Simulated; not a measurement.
# Pt2Ga3, PBE0: a self-consistent calculation at fixed positions

Program: an electronic-structure code (development build), plane waves with its own PAW datasets. The cell matches entry 7221119 of the Crystallography Open Database, at 1.007 times its volume per atom.

## Input

Lengths are in Å, energies in eV and positions fractional. Keys for the starting density, mixing and convergence are left out.

```yaml
crystal:
  lattice:
    - [4.229259, 0.0, 0.0]
    - [-2.114629, 3.662648, 0.0]
    - [0.0, 0.0, 5.181343]
  atoms:
    - { symbol: Pt, position: [0.3333, 0.6667, 0.16] }
    - { symbol: Pt, position: [0.6667, 0.3333, 0.84] }
    - { symbol: Ga, position: [0.0, 0.0, 0.0] }
    - { symbol: Ga, position: [0.3333, 0.6667, 0.633] }
    - { symbol: Ga, position: [0.6667, 0.3333, 0.367] }
kpoints:
  mp_grid: { grid: [3, 3, 2], shift: [0, 0, 0] }
magnetization:
  spin_polarized: false
scf:
  occupations: { method: fermi_dirac, width: 0.0802 }
hamiltonian:
  pseudopotentials: { kind: paw }
  xc: pbe0
basis:
  ecutwfc: 420
```

## Result

The hybrid ran on the mesh above. Its free energy and density were then corrected to a 5×5×4 mesh, by adding the change that a PBE run showed between the two meshes.

- Free energy: -36398.8741 eV per cell, -7279.7748 eV per atom (its zero depends on the PAW datasets)
- Valence electrons: 75
- k-points at the start of the run: 8
- Spin: not polarised

Electrons near each atom are the smooth valence density's integral over a sphere (radii in Å: Pt 1.40, Ga 1.40). The spheres may overlap, only waves up to 11 Å⁻¹ are summed, and the values aren't ionic charges.

| Atom | Electrons |
|---|---|
| Pt 1 | 17.33 |
| Pt 2 | 17.33 |
| Ga 3 | 12.36 |
| Ga 4 | 12.21 |
| Ga 5 | 12.21 |

Long-wave Fourier components of the smooth valence density, as its integral over the cell times exp(-iG·r), in electrons:

| h k l | d, Å | Re | Im |
|---|---|---|---|
| 0 0 1 | 5.181 | 12.3 | 0.00 |
| 0 1 0 | 3.663 | -12.8 | 0.00 |
| 1 0 0 | 3.663 | -12.8 | 0.00 |
| 1 -1 0 | 3.663 | -12.8 | 0.00 |
| 0 1 1 | 2.991 | 13.6 | 0.00 |
| 0 1 -1 | 2.991 | 5.02 | 0.00 |
| 1 0 1 | 2.991 | 5.02 | 0.00 |
| 1 0 -1 | 2.991 | 13.6 | 0.00 |
| 1 -1 1 | 2.991 | 13.6 | 0.00 |
| 1 -1 -1 | 2.991 | 5.02 | 0.00 |
| 0 0 2 | 2.591 | -1.33 | 0.00 |
| 0 1 2 | 2.115 | 34.3 | 0.00 |
| 0 1 -2 | 2.115 | -12.3 | 0.00 |
| 1 0 2 | 2.115 | -12.3 | 0.00 |

This state isn't known to be the ground state.
